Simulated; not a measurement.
# Mn4Au2, PBE: a self-consistent calculation at fixed positions

Program: an electronic-structure code (development build), plane waves with its own PAW datasets. The cell is strained, with displaced atoms. It was generated, and needn't be a real material.

## Input

Lengths are in Å, energies in eV and positions fractional. Keys for the starting density, mixing and convergence are left out.

```yaml
crystal:
  lattice:
    - [0.012514, 6.8173, -0.081628]
    - [3.339101, 0.006257, -0.0345]
    - [1.71694, 1.759814, -4.320061]
  atoms:
    - { symbol: Mn, position: [0.180601, 0.332565, 0.361786] }
    - { symbol: Mn, position: [0.691494, 0.327906, 0.329594] }
    - { symbol: Mn, position: [0.344332, 0.70789, 0.705519] }
    - { symbol: Mn, position: [0.862569, 0.694082, 0.656259] }
    - { symbol: Au, position: [0.006326, 0.981385, 0.011255] }
    - { symbol: Au, position: [0.512687, 0.060486, 0.999241] }
kpoints:
  mp_grid: { grid: [3, 6, 4], shift: [0.5, 0.5, 0.5] }
magnetization:
  spin_polarized: false
scf:
  occupations: { method: fermi_dirac }
  lower_state_search: "off"
hamiltonian:
  pseudopotentials: { kind: paw }
  xc: pbe
basis:
  ecutwfc: 420
```

## Result

- Free energy: -41889.0150 eV per cell, -6981.5025 eV per atom (its zero depends on the PAW datasets)
- Energy extrapolated to zero smearing: -41888.7863 eV per cell
- Valence electrons: 98
- k-points at the start of the run: 36
- Spin: not polarised

Electrons near each atom are the smooth valence density's integral over a sphere (radii in Å: Mn 1.40, Au 1.40). The spheres may overlap, only waves up to 11 Å⁻¹ are summed, and the values aren't ionic charges.

| Atom | Electrons |
|---|---|
| Mn 1 | 14.24 |
| Mn 2 | 14.23 |
| Mn 3 | 14.25 |
| Mn 4 | 14.26 |
| Au 5 | 17.93 |
| Au 6 | 17.88 |

Long-wave Fourier components of the smooth valence density, as its integral over the cell times exp(-iG·r), in electrons:

| h k l | d, Å | Re | Im |
|---|---|---|---|
| 1 0 0 | 6.281 | 2.14 | 0.09 |
| 1 0 1 | 4.429 | -0.24 | -1.27 |
| 0 0 1 | 4.281 | 5.42 | 0.90 |
| 2 0 1 | 3.193 | 3.66 | 3.41 |
| 2 0 0 | 3.140 | 3.72 | 2.20 |
| 0 1 1 | 3.132 | -1.49 | 0.91 |
| 0 1 0 | 3.089 | 6.51 | -1.44 |
| 1 0 -1 | 3.031 | -6.27 | 0.82 |
| 1 1 1 | 2.972 | 5.36 | 4.37 |
| 1 -1 0 | 2.946 | -2.13 | -5.78 |
| 1 -1 -1 | 2.660 | -0.64 | -2.02 |
| 1 1 0 | 2.626 | 1.07 | 5.22 |
| 2 1 1 | 2.389 | 48.5 | -19.4 |
| 2 -1 0 | 2.381 | 51.9 | -4.96 |

This state isn't known to be the ground state.
